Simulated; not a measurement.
# Ta2S, PBE: a self-consistent calculation at fixed positions

Program: an electronic-structure code (development build), plane waves with its own PAW datasets. The cell is a known structure type with other elements put in, at an estimated volume. It was generated, and needn't be a real material.

## Input

Lengths are in Å, energies in eV and positions fractional. Keys for the starting density, mixing and convergence are left out.

```yaml
crystal:
  lattice:
    - [0.0, 3.450485, 3.450485]
    - [3.450485, 0.0, 3.450485]
    - [3.450485, 3.450485, 0.0]
  atoms:
    - { symbol: Ta, position: [0.25, 0.25, 0.25] }
    - { symbol: Ta, position: [0.75, 0.75, 0.75] }
    - { symbol: S, position: [0.0, 0.0, 0.0] }
kpoints:
  mp_grid: { grid: [5, 5, 5], shift: [0.0, 0.0, 0.0] }
magnetization:
  spin_polarized: false
scf:
  occupations: { method: fermi_dirac }
  lower_state_search: "off"
hamiltonian:
  pseudopotentials: { kind: paw }
  xc: pbe
basis:
  ecutwfc: 420
```

## Result

- Free energy: -20762.0147 eV per cell, -6920.6716 eV per atom (its zero depends on the PAW datasets)
- Energy extrapolated to zero smearing: -20761.9591 eV per cell
- Valence electrons: 32
- k-points at the start of the run: 10
- Spin: not polarised

Electrons near each atom are the smooth valence density's integral over a sphere (radii in Å: Ta 1.40, S 1.32). The spheres may overlap, only waves up to 11 Å⁻¹ are summed, and the values aren't ionic charges.

| Atom | Electrons |
|---|---|
| Ta 1 | 10.64 |
| Ta 2 | 10.64 |
| S 3 | 5.13 |

Long-wave Fourier components of the smooth valence density, as its integral over the cell times exp(-iG·r), in electrons:

| h k l | d, Å | Re | Im |
|---|---|---|---|
| 1 1 1 | 3.984 | 3.64 | 0.00 |
| 0 0 1 | 3.984 | 3.64 | 0.00 |
| 0 1 0 | 3.984 | 3.64 | 0.00 |
| 1 0 0 | 3.984 | 3.64 | 0.00 |
| 0 1 1 | 3.450 | -11.7 | 0.00 |
| 1 0 1 | 3.450 | -11.7 | 0.00 |
| 1 1 0 | 3.450 | -11.7 | 0.00 |
| 0 1 -1 | 2.440 | 11.3 | 0.00 |
| 1 0 -1 | 2.440 | 11.3 | 0.00 |
| 1 1 2 | 2.440 | 11.3 | 0.00 |
| 1 2 1 | 2.440 | 11.3 | 0.00 |
| 1 -1 0 | 2.440 | 11.3 | 0.00 |
| 2 1 1 | 2.440 | 11.3 | 0.00 |
| 0 1 2 | 2.081 | 0.85 | 0.00 |

This state isn't known to be the ground state.
